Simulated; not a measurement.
# Bi2CaC2O8, PBE: a self-consistent calculation at fixed positions

Program: an electronic-structure code (development build), plane waves with its own PAW datasets. The cell is disordered. It was generated, and needn't be a real material.

## Input

Lengths are in Å, energies in eV and positions fractional. Keys for the starting density, mixing and convergence are left out.

```yaml
crystal:
  lattice:
    - [6.40808, 0.268285, -0.553552]
    - [0.660929, 4.937069, -0.103942]
    - [0.46272, 0.5954, 5.091794]
  atoms:
    - { symbol: Bi, position: [0.397474, 0.230588, 0.307307] }
    - { symbol: Bi, position: [0.850114, 0.329098, 0.324269] }
    - { symbol: Ca, position: [0.127209, 0.815168, 0.071608] }
    - { symbol: C, position: [0.323043, 0.396905, 0.807197] }
    - { symbol: C, position: [0.856173, 0.700711, 0.70936] }
    - { symbol: O, position: [0.112258, 0.542115, 0.537135] }
    - { symbol: O, position: [0.772383, 0.840841, 0.347011] }
    - { symbol: O, position: [0.623962, 0.663333, 0.950478] }
    - { symbol: O, position: [0.730294, 0.067919, 0.989512] }
    - { symbol: O, position: [0.460436, 0.018733, 0.890403] }
    - { symbol: O, position: [0.522829, 0.674137, 0.294786] }
    - { symbol: O, position: [0.561172, 0.829162, 0.604933] }
    - { symbol: O, position: [0.135426, 0.165769, 0.649614] }
kpoints:
  mp_grid: { grid: [3, 4, 4], shift: [0.5, 0.0, 0.5] }
magnetization:
  spin_polarized: false
scf:
  occupations: { method: fermi_dirac }
  lower_state_search: "off"
hamiltonian:
  pseudopotentials: { kind: paw }
  xc: pbe
basis:
  ecutwfc: 420
```

## Result

- Free energy: -31617.3472 eV per cell, -2432.1036 eV per atom (its zero depends on the PAW datasets)
- Energy extrapolated to zero smearing: -31617.2028 eV per cell
- Valence electrons: 96
- k-points at the start of the run: 24
- Spin: not polarised

Electrons near each atom are the smooth valence density's integral over a sphere (radii in Å: Bi 1.40, Ca 1.40, C 1.06, O 0.95). The spheres may overlap, only waves up to 11 Å⁻¹ are summed, and the values aren't ionic charges.

| Atom | Electrons |
|---|---|
| Bi 1 | 12.67 |
| Bi 2 | 12.66 |
| Ca 3 | 8.42 |
| C 4 | 3.15 |
| C 5 | 3.12 |
| O 6 | 5.47 |
| O 7 | 5.44 |
| O 8 | 5.36 |
| O 9 | 5.37 |
| O 10 | 5.39 |
| O 11 | 5.44 |
| O 12 | 5.36 |
| O 13 | 5.45 |

Long-wave Fourier components of the smooth valence density, as its integral over the cell times exp(-iG·r), in electrons:

| h k l | d, Å | Re | Im |
|---|---|---|---|
| 1 0 0 | 6.338 | -8.23 | 4.92 |
| 0 0 1 | 5.118 | -4.49 | -13.5 |
| 0 1 0 | 4.878 | 3.43 | -0.75 |
| 1 1 0 | 4.241 | -14.5 | -1.55 |
| 1 0 -1 | 4.000 | -11.7 | -0.49 |
| 1 0 1 | 3.963 | 1.33 | 2.41 |
| 0 1 1 | 3.734 | 2.25 | 11.1 |
| 1 -1 0 | 3.575 | 1.43 | 3.51 |
| 1 1 1 | 3.413 | 11.7 | -4.00 |
| 0 1 -1 | 3.358 | 15.4 | 2.61 |
| 2 0 0 | 3.169 | 0.60 | -1.32 |
| 1 1 -1 | 3.136 | 9.03 | 11.9 |
| 1 -1 -1 | 3.052 | 3.22 | -8.51 |
| 2 1 0 | 2.899 | 19.6 | 3.39 |

This state isn't known to be the ground state.
